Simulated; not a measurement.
# K2BiAuCl6, r2SCAN: a self-consistent calculation at fixed positions

Program: an electronic-structure code (development build), plane waves with its own PAW datasets. The cell is a known structure type with other elements put in, then strained and with its atoms displaced. It was generated, and needn't be a real material.

## Input

Lengths are in Å, energies in eV and positions fractional. Keys for the starting density, mixing and convergence are left out.

```yaml
crystal:
  lattice:
    - [0.104821, 5.276701, 5.405203]
    - [5.20147, 0.144192, 5.365832]
    - [5.221939, 5.257798, 0.123724]
  atoms:
    - { symbol: K, position: [0.217217, 0.236548, 0.267457] }
    - { symbol: K, position: [0.750534, 0.737238, 0.743269] }
    - { symbol: Bi, position: [0.490161, 0.519341, 0.492154] }
    - { symbol: Au, position: [0.04093, 0.949512, 0.00965] }
    - { symbol: Cl, position: [0.724028, 0.270037, 0.241178] }
    - { symbol: Cl, position: [0.23893, 0.752612, 0.24774] }
    - { symbol: Cl, position: [0.192419, 0.773992, 0.769473] }
    - { symbol: Cl, position: [0.788597, 0.256431, 0.722244] }
    - { symbol: Cl, position: [0.200464, 0.25972, 0.800192] }
    - { symbol: Cl, position: [0.813859, 0.719929, 0.242766] }
kpoints:
  mp_grid: { grid: [3, 3, 3], shift: [0.0, 0.5, 0.5] }
magnetization:
  spin_polarized: false
scf:
  occupations: { method: fermi_dirac }
  lower_state_search: "off"
hamiltonian:
  pseudopotentials: { kind: paw }
  xc: r2scan
basis:
  ecutwfc: 500
```

## Result

- Free energy: -35172.5320 eV per cell, -3517.2532 eV per atom (its zero depends on the PAW datasets)
- Energy extrapolated to zero smearing: -35172.5314 eV per cell
- Valence electrons: 94
- k-points at the start of the run: 14
- Spin: not polarised

Electrons near each atom are the smooth valence density's integral over a sphere (radii in Å: K 1.40, Bi 1.40, Au 1.40, Cl 1.28). The spheres may overlap, only waves up to 11 Å⁻¹ are summed, and the values aren't ionic charges.

| Atom | Electrons |
|---|---|
| K 1 | 7.78 |
| K 2 | 7.77 |
| Bi 3 | 12.60 |
| Au 4 | 18.08 |
| Cl 5 | 6.23 |
| Cl 6 | 6.39 |
| Cl 7 | 6.41 |
| Cl 8 | 6.22 |
| Cl 9 | 6.22 |
| Cl 10 | 6.27 |

Long-wave Fourier components of the smooth valence density, as its integral over the cell times exp(-iG·r), in electrons:

| h k l | d, Å | Re | Im |
|---|---|---|---|
| 1 1 1 | 6.176 | 5.58 | 0.00 |
| 1 0 0 | 6.011 | 12.6 | -4.81 |
| 0 0 1 | 5.987 | 5.44 | -1.89 |
| 0 1 0 | 5.953 | 2.12 | 6.40 |
| 1 1 0 | 5.321 | 25.1 | -2.42 |
| 1 0 1 | 5.192 | 23.2 | -4.16 |
| 0 1 1 | 5.158 | 23.8 | 4.39 |
| 2 1 1 | 3.775 | 25.6 | 5.41 |
| 1 2 1 | 3.733 | 24.8 | 6.22 |
| 1 1 2 | 3.704 | 25.4 | -2.53 |
| 1 0 -1 | 3.675 | 26.5 | -5.82 |
| 0 1 -1 | 3.660 | 24.6 | 3.17 |
| 1 -1 0 | 3.616 | 22.8 | -9.18 |
| 2 2 1 | 3.241 | 4.60 | 1.64 |

This state isn't known to be the ground state.
